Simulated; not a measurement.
# Be15O16, PBE +U: a self-consistent calculation at fixed positions

Program: an electronic-structure code (development build), plane waves with its own PAW datasets. The cell is a slab in vacuum. It was generated, and needn't be a real material.

## Input

Lengths are in Å, energies in eV and positions fractional. Keys for the starting density, mixing and convergence are left out.

```yaml
crystal:
  lattice:
    - [10.80782497, 0.0, 0.0]
    - [-5.40391249, 9.35985098, 0.0]
    - [0.0, 0.0, 12.0]
  atoms:
    - { symbol: Be, position: [0.996397881, 0.253036199, 0.5] }
    - { symbol: Be, position: [0.0, 0.5, 0.5] }
    - { symbol: Be, position: [0.0, 0.75, 0.5] }
    - { symbol: Be, position: [0.25, 0.0, 0.5] }
    - { symbol: Be, position: [0.256638318, 0.253036199, 0.5] }
    - { symbol: Be, position: [0.25, 0.5, 0.5] }
    - { symbol: Be, position: [0.25, 0.75, 0.5] }
    - { symbol: Be, position: [0.5, 0.0, 0.5] }
    - { symbol: Be, position: [0.5, 0.25, 0.5] }
    - { symbol: Be, position: [0.5, 0.5, 0.5] }
    - { symbol: Be, position: [0.5, 0.75, 0.5] }
    - { symbol: Be, position: [0.75, 0.0, 0.5] }
    - { symbol: Be, position: [0.75, 0.25, 0.5] }
    - { symbol: Be, position: [0.75, 0.5, 0.5] }
    - { symbol: Be, position: [0.75, 0.75, 0.5] }
    - { symbol: O, position: [0.087938603, 0.175877206, 0.5], spin: 1.0 }
    - { symbol: O, position: [0.083333333, 0.416666667, 0.5] }
    - { symbol: O, position: [0.083333333, 0.666666667, 0.5] }
    - { symbol: O, position: [0.087938603, 0.912061397, 0.5] }
    - { symbol: O, position: [0.333333333, 0.166666667, 0.5] }
    - { symbol: O, position: [0.333333333, 0.416666667, 0.5] }
    - { symbol: O, position: [0.333333333, 0.666666667, 0.5] }
    - { symbol: O, position: [0.333333333, 0.916666667, 0.5] }
    - { symbol: O, position: [0.583333333, 0.166666667, 0.5] }
    - { symbol: O, position: [0.583333333, 0.416666667, 0.5] }
    - { symbol: O, position: [0.583333333, 0.666666667, 0.5] }
    - { symbol: O, position: [0.583333333, 0.916666667, 0.5] }
    - { symbol: O, position: [0.833333333, 0.166666667, 0.5] }
    - { symbol: O, position: [0.833333333, 0.416666667, 0.5] }
    - { symbol: O, position: [0.833333333, 0.666666667, 0.5] }
    - { symbol: O, position: [0.824122794, 0.912061397, 0.5] }
kpoints:
  mp_grid: { grid: [2, 2, 1], shift: [0.0, 0.0, 0.0] }
magnetization:
  spin_polarized: true
scf:
  occupations: { method: fermi_dirac }
hamiltonian:
  pseudopotentials: { kind: paw }
  xc: pbe
  hubbard:
    projectors: all-electron-ortho-atomic
    sites: [{ species: O, l: p, u_eff: 5.65 }]
basis:
  ecutwfc: 420
total_charge: -1
```

## Result

- Free energy: -10492.0355 eV per cell, -338.4528 eV per atom (its zero depends on the PAW datasets)
- Energy extrapolated to zero smearing: -10492.0318 eV per cell
- Valence electrons: 127
- k-points at the start of the run: 3
- Spin: collinear
- Total spin moment of the cell: about 1.0 μB

Electrons near each atom are the smooth valence density's integral over a sphere (radii in Å: Be 1.31, O 0.95). The spheres may overlap, only waves up to 11 Å⁻¹ are summed, and the values aren't ionic charges. The spin moments are the program's own, from other spheres that don't overlap.

| Atom | Electrons | Spin moment, μB |
|---|---|---|
| Be 1 | 4.60 | 0.00 |
| Be 2 | 4.48 | 0.00 |
| Be 3 | 4.66 | 0.00 |
| Be 4 | 4.68 | 0.00 |
| Be 5 | 4.60 | 0.00 |
| Be 6 | 4.47 | 0.00 |
| Be 7 | 4.47 | 0.00 |
| Be 8 | 4.49 | 0.00 |
| Be 9 | 4.48 | 0.00 |
| Be 10 | 4.48 | 0.00 |
| Be 11 | 4.47 | 0.00 |
| Be 12 | 4.68 | 0.00 |
| Be 13 | 4.48 | 0.00 |
| Be 14 | 4.48 | 0.00 |
| Be 15 | 4.66 | 0.00 |
| O 16 | 5.55 | 0.63 |
| O 17 | 5.97 | 0.01 |
| O 18 | 5.96 | 0.00 |
| O 19 | 5.85 | 0.03 |
| O 20 | 5.97 | 0.00 |
| O 21 | 5.97 | 0.01 |
| O 22 | 5.96 | 0.00 |
| O 23 | 5.96 | 0.00 |
| O 24 | 5.96 | 0.00 |
| O 25 | 5.96 | 0.00 |
| O 26 | 5.96 | 0.00 |
| O 27 | 5.96 | 0.00 |
| O 28 | 5.97 | 0.00 |
| O 29 | 5.96 | 0.00 |
| O 30 | 5.96 | 0.00 |
| O 31 | 5.85 | 0.03 |

Long-wave Fourier components of the smooth valence density, as its integral over the cell times exp(-iG·r), in electrons:

| h k l | d, Å | Re | Im |
|---|---|---|---|
| 0 0 1 | 12.000 | -123 | 0.00 |
| 1 0 0 | 9.360 | -1.89 | 0.12 |
| 1 -1 0 | 9.360 | -1.89 | -0.12 |
| 0 1 0 | 9.360 | -1.64 | 0.61 |
| 1 0 1 | 7.380 | 1.83 | -0.10 |
| 1 0 -1 | 7.380 | 1.83 | -0.10 |
| 1 -1 1 | 7.380 | 1.83 | 0.10 |
| 1 -1 -1 | 7.380 | 1.83 | 0.10 |
| 0 1 1 | 7.380 | 1.61 | -0.57 |
| 0 1 -1 | 7.380 | 1.61 | -0.57 |
| 0 0 2 | 6.000 | 112 | 0.00 |
| 2 -1 0 | 5.404 | -2.47 | 0.00 |
| 1 1 0 | 5.404 | -1.84 | 0.43 |
| 1 -2 0 | 5.404 | -1.84 | -0.43 |

This state isn't known to be the ground state.
